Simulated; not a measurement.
# Cs2Ni2I6Cl, PBE: a self-consistent calculation at fixed positions

Program: an electronic-structure code (development build), plane waves with its own PAW datasets. The cell is a crystal's, with a point defect. It was generated, and needn't be a real material.

## Input

Lengths are in Å, energies in eV and positions fractional. Keys for the starting density, mixing and convergence are left out.

```yaml
crystal:
  lattice:
    - [8.105718, 0.014213, -0.104679]
    - [-4.04055, 7.051507, 0.043608]
    - [-0.087695, -0.008447, 6.825731]
  atoms:
    - { symbol: Cs, position: [0.3474, 0.677832, 0.74703] }
    - { symbol: Cs, position: [0.676754, 0.351328, 0.24816] }
    - { symbol: Ni, position: [0.997595, 0.017529, 0.997188] }
    - { symbol: Ni, position: [0.993503, 0.999688, 0.47742] }
    - { symbol: I, position: [0.165807, 0.327786, 0.230313] }
    - { symbol: I, position: [0.836974, 0.16311, 0.74521] }
    - { symbol: I, position: [0.690882, 0.839259, 0.240324] }
    - { symbol: I, position: [0.852572, 0.679121, 0.755392] }
    - { symbol: I, position: [0.147609, 0.823073, 0.256422] }
    - { symbol: I, position: [0.312072, 0.145809, 0.746618] }
    - { symbol: Cl, position: [0.432503, 0.569372, 0.216409] }
kpoints:
  mp_grid: { grid: [3, 3, 3], shift: [0.5, 0.0, 0.5] }
magnetization:
  spin_polarized: false
scf:
  occupations: { method: fermi_dirac }
  lower_state_search: "off"
hamiltonian:
  pseudopotentials: { kind: paw }
  xc: pbe
basis:
  ecutwfc: 420
```

## Result

- Free energy: -69179.1990 eV per cell, -6289.0181 eV per atom (its zero depends on the PAW datasets)
- Energy extrapolated to zero smearing: -69179.0377 eV per cell
- Valence electrons: 163
- k-points at the start of the run: 14
- Spin: not polarised

Electrons near each atom are the smooth valence density's integral over a sphere (radii in Å: Cs 1.40, Ni 1.38, I 1.40, Cl 1.28). The spheres may overlap, only waves up to 11 Å⁻¹ are summed, and the values aren't ionic charges.

| Atom | Electrons |
|---|---|
| Cs 1 | 6.68 |
| Cs 2 | 6.68 |
| Ni 3 | 17.22 |
| Ni 4 | 17.18 |
| I 5 | 15.42 |
| I 6 | 15.08 |
| I 7 | 15.37 |
| I 8 | 15.08 |
| I 9 | 15.08 |
| I 10 | 15.08 |
| Cl 11 | 6.84 |

Long-wave Fourier components of the smooth valence density, as its integral over the cell times exp(-iG·r), in electrons:

| h k l | d, Å | Re | Im |
|---|---|---|---|
| 0 1 0 | 7.059 | 39.4 | 3.21 |
| 1 0 0 | 7.039 | 43.8 | -1.02 |
| 1 -1 0 | 7.018 | 48.9 | 5.45 |
| 0 0 1 | 6.824 | 3.29 | -7.58 |
| 1 0 -1 | 4.958 | 11.9 | -2.68 |
| 1 -1 -1 | 4.945 | -13.4 | 11.8 |
| 0 1 -1 | 4.912 | -16.9 | -7.90 |
| 0 1 1 | 4.900 | 12.6 | 4.39 |
| 1 0 1 | 4.843 | -12.7 | 1.33 |
| 1 -1 1 | 4.841 | 18.7 | -3.42 |
| 1 1 0 | 4.075 | 20.0 | 0.89 |
| 1 -2 0 | 4.063 | 12.8 | -0.56 |
| 2 -1 0 | 4.052 | 13.7 | -3.73 |
| 0 2 0 | 3.529 | -5.98 | -6.93 |

This state isn't known to be the ground state.
